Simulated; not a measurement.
# BGeO4Li, r2SCAN: a self-consistent calculation at fixed positions

Program: an electronic-structure code (development build), plane waves with its own PAW datasets. The cell is disordered. It was generated, and needn't be a real material.

## Input

Lengths are in Å, energies in eV and positions fractional. Keys for the starting density, mixing and convergence are left out.

```yaml
crystal:
  lattice:
    - [4.364188, -0.734067, 0.775808]
    - [-0.451349, 3.723729, -0.794617]
    - [0.272166, 0.581206, 4.822267]
  atoms:
    - { symbol: B, position: [0.820034, 0.755664, 0.711015] }
    - { symbol: Ge, position: [0.285377, 0.479148, 0.530472] }
    - { symbol: O, position: [0.313377, 0.579947, 0.995265] }
    - { symbol: O, position: [0.879043, 0.068935, 0.37325] }
    - { symbol: O, position: [0.976503, 0.635408, 0.2816] }
    - { symbol: O, position: [0.50404, 0.068198, 0.618756] }
    - { symbol: Li, position: [0.606253, 0.195571, 0.062992] }
kpoints:
  mp_grid: { grid: [4, 5, 4], shift: [0.0, 0.5, 0.5] }
magnetization:
  spin_polarized: false
scf:
  occupations: { method: cold, width: 0.1722 }
  lower_state_search: "off"
hamiltonian:
  pseudopotentials: { kind: paw }
  xc: r2scan
basis:
  ecutwfc: 500
```

## Result

- Free energy: -6924.5130 eV per cell, -989.2161 eV per atom (its zero depends on the PAW datasets)
- Energy extrapolated to zero smearing: -6924.5129 eV per cell
- Valence electrons: 44
- k-points at the start of the run: 40
- Spin: not polarised

Electrons near each atom are the smooth valence density's integral over a sphere (radii in Å: B 1.15, Ge 1.40, O 0.95, Li 1.40). The spheres may overlap, only waves up to 11 Å⁻¹ are summed, and the values aren't ionic charges.

| Atom | Electrons |
|---|---|
| B 1 | 2.05 |
| Ge 2 | 12.67 |
| O 3 | 5.41 |
| O 4 | 5.39 |
| O 5 | 5.38 |
| O 6 | 5.48 |
| Li 7 | 2.66 |

Long-wave Fourier components of the smooth valence density, as the integral over the cell of the density times exp(-iG·r), in electrons:

| h k l | d, Å | Re | Im |
|---|---|---|---|
| 0 0 1 | 4.758 | -12.9 | -1.88 |
| 1 0 0 | 4.199 | -1.84 | -8.33 |
| 0 1 0 | 3.645 | -8.36 | 0.23 |
| 1 0 1 | 3.487 | 3.21 | -5.72 |
| 1 -1 0 | 3.275 | -2.46 | 10.9 |
| 1 -1 1 | 2.952 | -4.15 | -5.43 |
| 0 1 -1 | 2.943 | -0.55 | 2.88 |
| 1 0 -1 | 2.892 | -4.89 | 12.2 |
| 0 1 1 | 2.846 | 2.46 | 3.97 |
| 1 -1 -1 | 2.499 | -1.49 | -5.86 |
| 1 1 0 | 2.420 | 0.89 | 17.6 |
| 0 0 2 | 2.379 | 8.83 | -2.89 |
| 1 0 2 | 2.258 | -11.6 | -2.30 |
| 1 1 1 | 2.234 | 3.48 | -8.96 |

This state isn't known to be the ground state.
